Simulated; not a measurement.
# H2Ba2, r2SCAN: a self-consistent calculation at fixed positions

Program: an electronic-structure code (development build), plane waves with its own PAW datasets. The cell is a known structure type with other elements put in, at an estimated volume, with no exact symmetry. It was generated, and needn't be a real material.

## Input

Lengths are in Å, energies in eV and positions fractional. Keys for the starting density, mixing and convergence are left out.

```yaml
crystal:
  lattice:
    - [4.84888076, -0.00249064, 0.02682837]
    - [2.42740521, -5.73301905, 0.07038015]
    - [-0.02177842, 0.03884725, -3.85083984]
  atoms:
    - { symbol: H, position: [0.490728, 0.930971, 0.248437] }
    - { symbol: H, position: [0.469403, 0.074124, 0.754629] }
    - { symbol: Ba, position: [0.834488, 0.351866, 0.216789] }
    - { symbol: Ba, position: [0.126761, 0.738636, 0.761191] }
kpoints:
  mp_grid: { grid: [4, 3, 5], shift: [0.0, 0.0, 0.5] }
magnetization:
  spin_polarized: false
scf:
  occupations: { method: fermi_dirac }
  lower_state_search: "off"
hamiltonian:
  pseudopotentials: { kind: paw }
  xc: r2scan
basis:
  ecutwfc: 500
```

## Result

- Free energy: -11959.3075 eV per cell, -2989.8269 eV per atom (its zero depends on the PAW datasets)
- Energy extrapolated to zero smearing: -11959.2594 eV per cell
- Valence electrons: 22
- k-points at the start of the run: 31
- Spin: not polarised

Electrons near each atom are the smooth valence density's integral over a sphere (radii in Å: H 0.66, Ba 1.40). The spheres may overlap, only waves up to 11 Å⁻¹ are summed, and the values aren't ionic charges.

| Atom | Electrons |
|---|---|
| H 1 | 0.53 |
| H 2 | 0.52 |
| Ba 3 | 7.39 |
| Ba 4 | 7.40 |

Long-wave Fourier components of the smooth valence density, as its integral over the cell times exp(-iG·r), in electrons:

| h k l | d, Å | Re | Im |
|---|---|---|---|
| 0 1 0 | 5.731 | -2.98 | 1.36 |
| 1 1 0 | 4.467 | 4.34 | -1.17 |
| 1 0 0 | 4.464 | 5.07 | 0.57 |
| 0 0 1 | 3.850 | 1.37 | 0.07 |
| 0 1 -1 | 3.226 | 5.52 | -2.35 |
| 0 1 1 | 3.167 | -6.23 | 1.56 |
| 1 2 0 | 3.002 | -6.97 | 2.81 |
| 1 -1 0 | 3.000 | -7.31 | -2.76 |
| 1 1 -1 | 2.943 | 6.20 | -1.27 |
| 1 0 -1 | 2.919 | -4.49 | -0.29 |
| 1 0 1 | 2.912 | 5.38 | 1.07 |
| 1 1 1 | 2.891 | -5.29 | 0.39 |
| 0 2 0 | 2.865 | -3.28 | 2.58 |
| 2 1 0 | 2.424 | 5.35 | 0.07 |

This state isn't known to be the ground state.
